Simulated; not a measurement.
# NaF11Zr2Cr, PBE +U: a self-consistent calculation at fixed positions

Program: an electronic-structure code (development build), plane waves with its own PAW datasets. The cell is a known structure type with other elements put in, at an estimated volume. It was generated, and needn't be a real material.

## Input

Lengths are in Å, energies in eV and positions fractional. Keys for the starting density, mixing and convergence are left out.

```yaml
crystal:
  lattice:
    - [5.687826, -1.957353, 4.896611]
    - [-0.791057, 5.642973, 0.0]
    - [-2.156302, -1.957353, 4.896611]
  atoms:
    - { symbol: Na, position: [0.0, 0.0, 0.0] }
    - { symbol: F, position: [0.3479, 0.7396, 0.2608] }
    - { symbol: F, position: [0.6521, 0.2604, 0.7392] }
    - { symbol: F, position: [0.5, 0.5, 0.5] }
    - { symbol: F, position: [0.6985, 0.2033, 0.2204] }
    - { symbol: F, position: [0.3015, 0.7967, 0.7796] }
    - { symbol: Zr, position: [0.2313, 0.4993, 0.5007] }
    - { symbol: Zr, position: [0.7687, 0.5007, 0.4993] }
    - { symbol: Cr, position: [0.5, 0.0, 0.0], spin: 3.0 }
    - { symbol: F, position: [0.9998, 0.3344, 0.3351] }
    - { symbol: F, position: [0.0002, 0.6656, 0.6649] }
    - { symbol: F, position: [0.3011, 0.2207, 0.2026] }
    - { symbol: F, position: [0.6989, 0.7793, 0.7974] }
    - { symbol: F, position: [0.1098, 0.2662, 0.7336] }
    - { symbol: F, position: [0.8902, 0.7338, 0.2664] }
kpoints:
  mp_grid: { grid: [3, 4, 4], shift: [0.5, 0.0, 0.0] }
magnetization:
  spin_polarized: true
scf:
  occupations: { method: fermi_dirac, width: 0.0171 }
hamiltonian:
  pseudopotentials: { kind: paw }
  xc: pbe
  hubbard:
    sites: [{ species: Cr, l: d, u_eff: 5.31 }]
    projectors: all-electron-ortho-atomic
total_charge: -1
basis:
  ecutwfc: 420
```

## Result

- Free energy: -22133.8012 eV per cell, -1475.5867 eV per atom (its zero depends on the PAW datasets)
- Energy extrapolated to zero smearing: -22133.8012 eV per cell
- Valence electrons: 125
- k-points at the start of the run: 26
- Spin: collinear
- Total spin moment of the cell: about 5.0 μB

Electrons near each atom are the smooth valence density's integral over a sphere (radii in Å: Na 1.40, F 0.96, Zr 1.40, Cr 1.40). The spheres may overlap, only waves up to 11 Å⁻¹ are summed, and the values aren't ionic charges. The spin moments are the program's own, from other spheres that don't overlap.

| Atom | Electrons | Spin moment, μB |
|---|---|---|
| Na 1 | 8.39 | 0.00 |
| F 2 | 6.77 | 0.01 |
| F 3 | 6.77 | 0.01 |
| F 4 | 6.79 | 0.00 |
| F 5 | 6.77 | 0.01 |
| F 6 | 6.77 | 0.01 |
| Zr 7 | 10.71 | 0.04 |
| Zr 8 | 10.71 | 0.04 |
| Cr 9 | 13.39 | 3.77 |
| F 10 | 6.80 | 0.00 |
| F 11 | 6.80 | 0.00 |
| F 12 | 6.77 | 0.01 |
| F 13 | 6.77 | 0.01 |
| F 14 | 6.78 | 0.00 |
| F 15 | 6.78 | 0.00 |

Eigenvalues of the Hubbard occupation matrices (spin up; spin down):

- Cr 9 3d: 0.94 0.96 0.98 0.98 0.99; 0.02 0.02 0.02 0.05 0.05

Long-wave Fourier components of the smooth valence density, as its integral over the cell times exp(-iG·r), in electrons:

| h k l | d, Å | Re | Im |
|---|---|---|---|
| 1 0 0 | 6.971 | -1.48 | 0.00 |
| 0 1 0 | 5.240 | -6.96 | 0.00 |
| 0 0 1 | 5.239 | -6.97 | 0.00 |
| 1 -1 0 | 4.897 | -10.7 | 0.00 |
| 1 0 1 | 4.897 | -10.7 | 0.00 |
| 1 -1 1 | 4.509 | -3.79 | 0.00 |
| 0 1 -1 | 4.109 | 52.7 | 0.00 |
| 1 1 0 | 3.719 | -5.72 | 0.00 |
| 1 0 -1 | 3.719 | -5.79 | 0.00 |
| 2 -1 1 | 3.529 | -0.64 | 0.00 |
| 2 0 0 | 3.486 | 1.33 | 0.00 |
| 0 1 1 | 3.400 | 33.1 | 0.00 |
| 2 -1 0 | 3.369 | 36.1 | 0.00 |
| 2 0 1 | 3.369 | 35.9 | 0.00 |

This state isn't known to be the ground state.
